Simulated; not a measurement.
# SmAs, PBE +U with spin-orbit coupling: a self-consistent calculation at fixed positions

Program: an electronic-structure code (development build), plane waves with its own PAW datasets. The cell is a known structure type with other elements put in, at an estimated volume, with no exact symmetry. It was generated, and needn't be a real material.

## Input

Lengths are in Å, energies in eV and positions fractional. Keys for the starting density, mixing and convergence are left out.

```yaml
crystal:
  lattice:
    - [0.0, 2.93246359, 2.93246359]
    - [2.93246359, 0.0, 2.93246359]
    - [2.93246359, 2.93246359, 0.0]
  atoms:
    - { symbol: Sm, position: [0.011811722, 0.977219345, 0.009275203] }
    - { symbol: As, position: [0.513691871, 0.473978693, 0.495789231] }
kpoints:
  mp_grid: { grid: [5, 5, 5], shift: [0.0, 0.0, 0.0] }
magnetization:
  noncollinear: true
  spin_orbit: true
scf:
  occupations: { method: fermi_dirac, width: 0.0665 }
hamiltonian:
  pseudopotentials: { kind: paw_fr }
  xc: pbe
  hubbard:
    projectors: all-electron-ortho-atomic
    sites: [{ species: Sm, l: f, u: 6.72, j: 0.86 }]
basis:
  ecutwfc: 420
```

## Result

- Free energy: -13110.0316 eV per cell, -6555.0158 eV per atom (its zero depends on the PAW datasets)
- Energy extrapolated to zero smearing: -13110.0149 eV per cell
- Valence electrons: 31
- k-points at the start of the run: 63
- Spin: spinor wavefunctions, with every site's spin moment under 0.01 μB

Electrons near each atom are the smooth valence density's integral over a sphere (radii in Å: Sm 1.40, As 1.40). The spheres may overlap, only waves up to 11 Å⁻¹ are summed, and the values aren't ionic charges.

| Atom | Electrons |
|---|---|
| Sm 1 | 13.88 |
| As 2 | 14.16 |

Eigenvalues of the Hubbard occupation matrices (spin and orbital together):

- Sm 1 4f: 0.00 0.00 0.00 0.00 0.00 0.00 0.00 0.00 0.95 0.95 0.95 0.95 0.98 0.98

Long-wave Fourier components of the smooth valence density, as its integral over the cell times exp(-iG·r), in electrons:

| h k l | d, Å | Re | Im |
|---|---|---|---|
| 0 0 1 | 3.386 | -1.13 | -0.86 |
| 0 1 0 | 3.386 | -1.07 | -0.38 |
| 1 0 0 | 3.386 | -1.11 | 0.21 |
| 1 1 1 | 3.386 | -1.06 | -1.03 |
| 0 1 1 | 2.933 | 18.3 | 2.61 |
| 1 0 1 | 2.933 | 18.4 | -1.72 |
| 1 1 0 | 2.933 | 18.5 | 1.36 |
| 0 1 -1 | 2.074 | 12.7 | 2.11 |
| 1 0 -1 | 2.074 | 12.9 | -0.92 |
| 1 1 2 | 2.074 | 12.8 | 0.70 |
| 1 2 1 | 2.074 | 12.6 | 2.80 |
| 1 -1 0 | 2.074 | 12.6 | -3.02 |
| 2 1 1 | 2.074 | 12.9 | -0.22 |
| 0 1 2 | 1.768 | -1.96 | -1.23 |

A later search on this cell and these settings reached a state 832 meV per atom lower, so the state above isn't the ground state. An open f shell has many self-consistent states, and a run often ends in a higher one.
